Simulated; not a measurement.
# S7Pd2P2Na2, a composed functional: a self-consistent calculation at fixed positions

Program: an electronic-structure code (development build), plane waves with its own PAW datasets. The cell is a crystal's, with a point defect. It was generated, and needn't be a real material.

## Input

Lengths are in Å, energies in eV and positions fractional. Keys for the starting density, mixing and convergence are left out.

```yaml
crystal:
  lattice:
    - [0.014325, 7.428116, -0.015917]
    - [7.390279, 0.014325, -0.003627]
    - [3.705337, 3.734541, -6.189533]
  atoms:
    - { symbol: S, position: [0.295807, 0.496298, 0.716351] }
    - { symbol: S, position: [0.491912, 0.990422, 0.718843] }
    - { symbol: S, position: [0.991085, 0.796089, 0.720988] }
    - { symbol: S, position: [0.791197, 0.288263, 0.716025] }
    - { symbol: S, position: [0.204615, 0.709331, 0.282236] }
    - { symbol: S, position: [0.509828, 0.009582, 0.286073] }
    - { symbol: S, position: [0.707129, 0.507141, 0.286468] }
    - { symbol: Pd, position: [0.998946, 0.500315, 0.001663] }
    - { symbol: Pd, position: [0.499169, 0.994836, 0.003771] }
    - { symbol: P, position: [0.247835, 0.746894, 0.502894] }
    - { symbol: P, position: [0.753175, 0.246258, 0.502915] }
    - { symbol: Na, position: [0.247609, 0.249695, 0.504535] }
    - { symbol: Na, position: [0.752407, 0.748776, 0.502649] }
kpoints:
  mp_grid: { grid: [3, 3, 3], shift: [0.5, 0.0, 0.0] }
magnetization:
  spin_polarized: false
scf:
  occupations: { method: fermi_dirac, width: 0.1471 }
  lower_state_search: "off"
hamiltonian:
  pseudopotentials: { kind: paw }
  xc: { exchange: b88, correlation: lyp }
basis:
  ecutwfc: 420
```

## Result

- Free energy: -24826.2471 eV per cell, -1909.7113 eV per atom (its zero depends on the PAW datasets)
- Energy extrapolated to zero smearing: -24826.2057 eV per cell
- Valence electrons: 106
- k-points at the start of the run: 14
- Spin: not polarised

Electrons near each atom are the smooth valence density's integral over a sphere (radii in Å: S 1.32, Pd 1.40, P 1.39, Na 1.40). The spheres may overlap, only waves up to 11 Å⁻¹ are summed, and the values aren't ionic charges.

| Atom | Electrons |
|---|---|
| S 1 | 5.49 |
| S 2 | 5.47 |
| S 3 | 5.43 |
| S 4 | 5.51 |
| S 5 | 5.45 |
| S 6 | 5.43 |
| S 7 | 5.45 |
| Pd 8 | 17.29 |
| Pd 9 | 17.44 |
| P 10 | 5.42 |
| P 11 | 5.16 |
| Na 12 | 8.15 |
| Na 13 | 8.15 |

Long-wave Fourier components of the smooth valence density, as its integral over the cell times exp(-iG·r), in electrons:

| h k l | d, Å | Re | Im |
|---|---|---|---|
| 1 0 1 | 6.379 | 1.25 | 4.65 |
| 1 0 0 | 6.355 | -4.72 | 0.50 |
| 0 1 1 | 6.346 | 5.00 | 1.07 |
| 0 1 0 | 6.340 | -1.11 | 5.40 |
| 0 0 1 | 6.180 | 1.16 | 4.92 |
| 1 1 1 | 5.249 | -30.0 | 0.11 |
| 1 -1 0 | 5.229 | -35.9 | -3.98 |
| 1 1 2 | 4.008 | -36.2 | -3.35 |
| 1 -1 1 | 3.996 | -38.4 | 2.81 |
| 1 1 0 | 3.993 | -35.3 | 3.14 |
| 1 -1 -1 | 3.987 | -30.8 | -1.11 |
| 2 0 1 | 3.714 | 38.1 | 2.74 |
| 0 2 1 | 3.695 | 38.2 | -2.84 |
| 1 0 2 | 3.609 | 2.94 | -1.11 |

This state isn't known to be the ground state.
